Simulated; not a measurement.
# CsS3, r2SCAN: a self-consistent calculation at fixed positions

Program: an electronic-structure code (development build), plane waves with its own PAW datasets. The system is an isolated atom, molecule or cluster in a periodic box.

## Input

Lengths are in Å, energies in eV and positions fractional. Keys for the starting density, mixing and convergence are left out.

```yaml
crystal:
  lattice:
    - [13.36691, 0.0, 0.0]
    - [0.0, 13.32684, 0.0]
    - [0.0, 0.0, 9.557873]
  atoms:
    - { symbol: Cs, position: [0.530823762, 0.470010933, 0.518049721] }
    - { symbol: S, position: [0.586331025, 0.677326212, 0.536926388] }
    - { symbol: S, position: [0.321706506, 0.409174238, 0.550085876] }
    - { symbol: S, position: [0.678293494, 0.322673788, 0.449914124] }
kpoints:
  mp_grid: { grid: [1, 1, 1], shift: [0.0, 0.0, 0.0] }
magnetization:
  spin_polarized: false
scf:
  occupations: { method: cold, width: 0.0804 }
  lower_state_search: "off"
hamiltonian:
  pseudopotentials: { kind: paw }
  xc: r2scan
basis:
  ecutwfc: 500
```

## Result

- Free energy: -8395.3625 eV per cell, -2098.8406 eV per atom (its zero depends on the PAW datasets)
- Energy extrapolated to zero smearing: -8395.3734 eV per cell
- Valence electrons: 27
- k-points at the start of the run: 1
- Spin: not polarised

Electrons near each atom are the smooth valence density's integral over a sphere (radii in Å: Cs 1.40, S 1.32). The spheres may overlap, only waves up to 11 Å⁻¹ are summed, and the values aren't ionic charges.

| Atom | Electrons |
|---|---|
| Cs 1 | 6.64 |
| S 2 | 4.86 |
| S 3 | 4.85 |
| S 4 | 4.86 |

Long-wave Fourier components of the smooth valence density, as its integral over the cell times exp(-iG·r), in electrons:

| h k l | d, Å | Re | Im |
|---|---|---|---|
| 1 0 0 | 13.367 | -18.1 | 4.57 |
| 0 1 0 | 13.327 | -18.0 | -4.66 |
| 0 0 1 | 9.558 | -23.8 | 2.16 |
| 1 1 0 | 9.438 | 12.0 | -0.10 |
| 1 -1 0 | 9.438 | 13.1 | -1.32 |
| 1 0 1 | 7.775 | 18.2 | -5.92 |
| 1 0 -1 | 7.775 | 13.8 | -2.21 |
| 0 1 1 | 7.767 | 14.4 | 1.98 |
| 0 1 -1 | 7.767 | 17.5 | 5.99 |
| 1 1 1 | 6.715 | -11.1 | -0.88 |
| 1 1 -1 | 6.715 | -10.3 | 1.27 |
| 1 -1 1 | 6.715 | -14.1 | 5.22 |
| 1 -1 -1 | 6.715 | -9.19 | -2.85 |
| 2 0 0 | 6.684 | 2.27 | -7.05 |

This state isn't known to be the ground state.
